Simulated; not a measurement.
# O6La2V2, PBE +U: a self-consistent calculation at fixed positions

Program: an electronic-structure code (development build), plane waves with its own PAW datasets. The cell matches entry 4124856 of the Crystallography Open Database, at 0.961 times its volume per atom.

## Input

Lengths are in Å, energies in eV and positions fractional. Keys for the starting density, mixing and convergence are left out.

```yaml
crystal:
  lattice:
    - [3.85786383, 0.0, 0.0]
    - [0.0, 7.71572765, 0.0]
    - [0.0, 0.0, 3.85786383]
  atoms:
    - { symbol: O, position: [0.5, 0.25, 0.0], spin: 0.0 }
    - { symbol: O, position: [0.5, 0.75, 0.0], spin: 0.0 }
    - { symbol: O, position: [0.0, 0.25, 0.5], spin: 0.0 }
    - { symbol: O, position: [0.0, 0.75, 0.5], spin: 0.0 }
    - { symbol: O, position: [0.5, 0.0, 0.5], spin: 0.0 }
    - { symbol: O, position: [0.5, 0.5, 0.5], spin: 0.0 }
    - { symbol: La, position: [0.0, 0.0, 0.0], spin: 0.0 }
    - { symbol: La, position: [0.0, 0.5, 0.0], spin: 0.0 }
    - { symbol: V, position: [0.5, 0.25, 0.5], spin: 2.0 }
    - { symbol: V, position: [0.5, 0.75, 0.5], spin: -2.0 }
kpoints:
  mp_grid: { grid: [5, 3, 5], shift: [0.5, 0.0, 0.5] }
magnetization:
  spin_polarized: true
scf:
  occupations: { method: fermi_dirac }
hamiltonian:
  pseudopotentials: { kind: paw }
  xc: pbe
  hubbard:
    projectors: all-electron-ortho-atomic
    sites: [{ species: V, l: d, u_eff: 4.9 }]
basis:
  ecutwfc: 420
```

## Result

- Free energy: -21736.3661 eV per cell, -2173.6366 eV per atom (its zero depends on the PAW datasets)
- Energy extrapolated to zero smearing: -21736.3661 eV per cell
- Valence electrons: 84
- k-points at the start of the run: 38 (the crystal's symmetry wasn't imposed)
- Spin: collinear
- Total spin moment of the cell: about 0.0 μB

Electrons near each atom are the smooth valence density's integral over a sphere (radii in Å: O 0.95, La 1.40, V 1.40). The spheres may overlap, only waves up to 11 Å⁻¹ are summed, and the values aren't ionic charges. The spin moments are the program's own, from other spheres that don't overlap.

| Atom | Electrons | Spin moment, μB |
|---|---|---|
| O 1 | 5.79 | 0.01 |
| O 2 | 5.79 | -0.01 |
| O 3 | 5.79 | 0.01 |
| O 4 | 5.79 | -0.01 |
| O 5 | 5.79 | 0.00 |
| O 6 | 5.79 | 0.00 |
| La 7 | 8.14 | 0.00 |
| La 8 | 8.14 | 0.00 |
| V 9 | 13.53 | 1.45 |
| V 10 | 13.53 | -1.45 |

Long-wave Fourier components of the smooth valence density, as the integral over the cell of the density times exp(-iG·r), in electrons:

| h k l | d, Å | Re | Im |
|---|---|---|---|
| 0 0 1 | 3.858 | -18.1 | 0.00 |
| 1 0 0 | 3.858 | -18.1 | 0.00 |
| 0 2 0 | 3.858 | -18.1 | 0.00 |
| 1 1 0 | 3.451 | 0.00 | -0.05 |
| 1 -1 0 | 3.451 | 0.00 | -0.05 |
| 1 0 1 | 2.728 | 13.7 | 0.00 |
| 1 0 -1 | 2.728 | 13.7 | 0.00 |
| 0 2 1 | 2.728 | 13.8 | 0.00 |
| 0 2 -1 | 2.728 | 13.5 | 0.00 |
| 1 2 0 | 2.728 | 13.7 | 0.00 |
| 1 -2 0 | 2.728 | 13.7 | 0.00 |
| 1 1 1 | 2.572 | 0.00 | 0.11 |
| 1 1 -1 | 2.572 | 0.00 | -0.06 |
| 1 -1 1 | 2.572 | 0.00 | -0.06 |

This state isn't known to be the ground state.
